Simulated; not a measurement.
# S8TlH6, r2SCAN: a self-consistent calculation at fixed positions

Program: an electronic-structure code (development build), plane waves with its own PAW datasets. The cell is a known structure type with other elements put in, then strained and with its atoms displaced. It was generated, and needn't be a real material.

## Input

Lengths are in Å, energies in eV and positions fractional. Keys for the starting density, mixing and convergence are left out.

```yaml
crystal:
  lattice:
    - [4.360859, 2.374226, 3.508087]
    - [-4.443364, 2.487269, 3.528873]
    - [0.056646, -4.861508, 3.518483]
  atoms:
    - { symbol: S, position: [0.248482, 0.212481, 0.231088] }
    - { symbol: S, position: [0.714381, 0.771292, 0.743505] }
    - { symbol: S, position: [0.377095, 0.113392, 0.687575] }
    - { symbol: S, position: [0.735821, 0.381137, 0.162786] }
    - { symbol: S, position: [0.105897, 0.725148, 0.439734] }
    - { symbol: S, position: [0.642729, 0.889572, 0.252894] }
    - { symbol: S, position: [0.238004, 0.599738, 0.877738] }
    - { symbol: S, position: [0.873536, 0.244636, 0.680105] }
    - { symbol: Tl, position: [0.026239, 0.004837, 0.982468] }
    - { symbol: H, position: [0.224486, 0.389383, 0.590796] }
    - { symbol: H, position: [0.547443, 0.244083, 0.442167] }
    - { symbol: H, position: [0.431039, 0.582374, 0.25298] }
    - { symbol: H, position: [0.748021, 0.597968, 0.405396] }
    - { symbol: H, position: [0.402359, 0.748958, 0.534824] }
    - { symbol: H, position: [0.604585, 0.462892, 0.795915] }
kpoints:
  mp_grid: { grid: [3, 3, 3], shift: [0.5, 0.5, 0.0] }
magnetization:
  spin_polarized: false
scf:
  occupations: { method: fermi_dirac }
  lower_state_search: "off"
hamiltonian:
  pseudopotentials: { kind: paw }
  xc: r2scan
basis:
  ecutwfc: 500
```

## Result

- Free energy: -18783.5989 eV per cell, -1252.2399 eV per atom (its zero depends on the PAW datasets)
- Energy extrapolated to zero smearing: -18783.4321 eV per cell
- Valence electrons: 67
- k-points at the start of the run: 14
- Spin: not polarised

Electrons near each atom are the smooth valence density's integral over a sphere (radii in Å: S 1.32, Tl 1.40, H 0.66). The spheres may overlap, only waves up to 11 Å⁻¹ are summed, and the values aren't ionic charges.

| Atom | Electrons |
|---|---|
| S 1 | 5.05 |
| S 2 | 4.93 |
| S 3 | 4.98 |
| S 4 | 4.92 |
| S 5 | 4.92 |
| S 6 | 4.92 |
| S 7 | 4.90 |
| S 8 | 5.00 |
| Tl 9 | 11.31 |
| H 10 | 0.43 |
| H 11 | 0.45 |
| H 12 | 0.40 |
| H 13 | 0.45 |
| H 14 | 0.45 |
| H 15 | 0.42 |

Long-wave Fourier components of the smooth valence density, as its integral over the cell times exp(-iG·r), in electrons:

| h k l | d, Å | Re | Im |
|---|---|---|---|
| 0 1 0 | 6.193 | 9.07 | -0.70 |
| 1 0 0 | 6.074 | 7.48 | -1.09 |
| 0 0 1 | 5.999 | 5.80 | 2.46 |
| 1 -1 0 | 4.401 | 6.86 | -0.65 |
| 1 0 1 | 4.331 | 7.98 | 1.59 |
| 0 1 1 | 4.315 | 4.34 | -0.76 |
| 0 1 -1 | 4.303 | 6.46 | -2.52 |
| 1 1 0 | 4.275 | 4.27 | -1.51 |
| 1 0 -1 | 4.208 | 6.12 | -2.61 |
| 1 -1 1 | 3.581 | 6.78 | 0.81 |
| 1 1 1 | 3.518 | 8.80 | -0.84 |
| 1 -1 -1 | 3.517 | 11.2 | 1.75 |
| 1 1 -1 | 3.445 | 9.15 | -3.93 |
| 0 2 0 | 3.096 | -1.14 | -2.04 |

This state isn't known to be the ground state.
